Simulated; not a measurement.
# LiSi2O4, PBE: a self-consistent calculation at fixed positions

Program: an electronic-structure code (development build), plane waves with its own PAW datasets. The cell is a known structure type with other elements put in, then strained and with its atoms displaced. It was generated, and needn't be a real material.

## Input

Lengths are in Å, energies in eV and positions fractional. Keys for the starting density, mixing and convergence are left out.

```yaml
crystal:
  lattice:
    - [-0.050394, 4.727276, -0.012558]
    - [4.730663, -0.050394, -0.001066]
    - [2.34096, 2.34816, -3.650662]
  atoms:
    - { symbol: Li, position: [0.496423, 0.507702, 0.989595] }
    - { symbol: Si, position: [0.750768, 0.236571, 0.512891] }
    - { symbol: O, position: [0.290842, 0.420038, 0.732376] }
    - { symbol: O, position: [0.606378, 0.02551, 0.252909] }
    - { symbol: O, position: [0.955757, 0.877738, 0.739961] }
    - { symbol: O, position: [0.143562, 0.712658, 0.254233] }
    - { symbol: Si, position: [0.981562, 0.991827, 0.020612] }
kpoints:
  mp_grid: { grid: [5, 5, 5], shift: [0.0, 0.5, 0.0] }
magnetization:
  spin_polarized: false
scf:
  occupations: { method: fermi_dirac, width: 0.0119 }
  lower_state_search: "off"
hamiltonian:
  pseudopotentials: { kind: paw }
  xc: pbe
basis:
  ecutwfc: 420
```

## Result

- Free energy: -3745.9679 eV per cell, -535.1383 eV per atom (its zero depends on the PAW datasets)
- Energy extrapolated to zero smearing: -3745.9671 eV per cell
- Valence electrons: 35
- k-points at the start of the run: 63
- Spin: not polarised

Electrons near each atom are the smooth valence density's integral over a sphere (radii in Å: Li 1.40, Si 1.40, O 0.95). The spheres may overlap, only waves up to 11 Å⁻¹ are summed, and the values aren't ionic charges.

| Atom | Electrons |
|---|---|
| Li 1 | 2.90 |
| Si 2 | 2.84 |
| O 3 | 5.54 |
| O 4 | 5.67 |
| O 5 | 5.64 |
| O 6 | 5.60 |
| Si 7 | 5.52 |

Long-wave Fourier components of the smooth valence density, as its integral over the cell times exp(-iG·r), in electrons:

| h k l | d, Å | Re | Im |
|---|---|---|---|
| 1 0 1 | 3.975 | 1.96 | 3.14 |
| 0 1 1 | 3.969 | 2.84 | -3.28 |
| 0 1 0 | 3.966 | 2.76 | 3.81 |
| 1 0 0 | 3.956 | 2.32 | -2.64 |
| 0 0 1 | 3.644 | 0.99 | 0.03 |
| 1 -1 0 | 3.380 | 0.94 | 1.86 |
| 1 1 1 | 3.308 | 0.45 | 0.70 |
| 1 -1 1 | 2.482 | 1.53 | 13.0 |
| 1 -1 -1 | 2.474 | 2.89 | -13.0 |
| 1 1 2 | 2.454 | 2.72 | -12.6 |
| 1 1 0 | 2.444 | 3.27 | 12.9 |
| 0 2 1 | 2.365 | -7.46 | 1.29 |
| 2 0 1 | 2.363 | -8.44 | 0.02 |
| 1 0 2 | 2.165 | -3.68 | 2.38 |

This state isn't known to be the ground state.
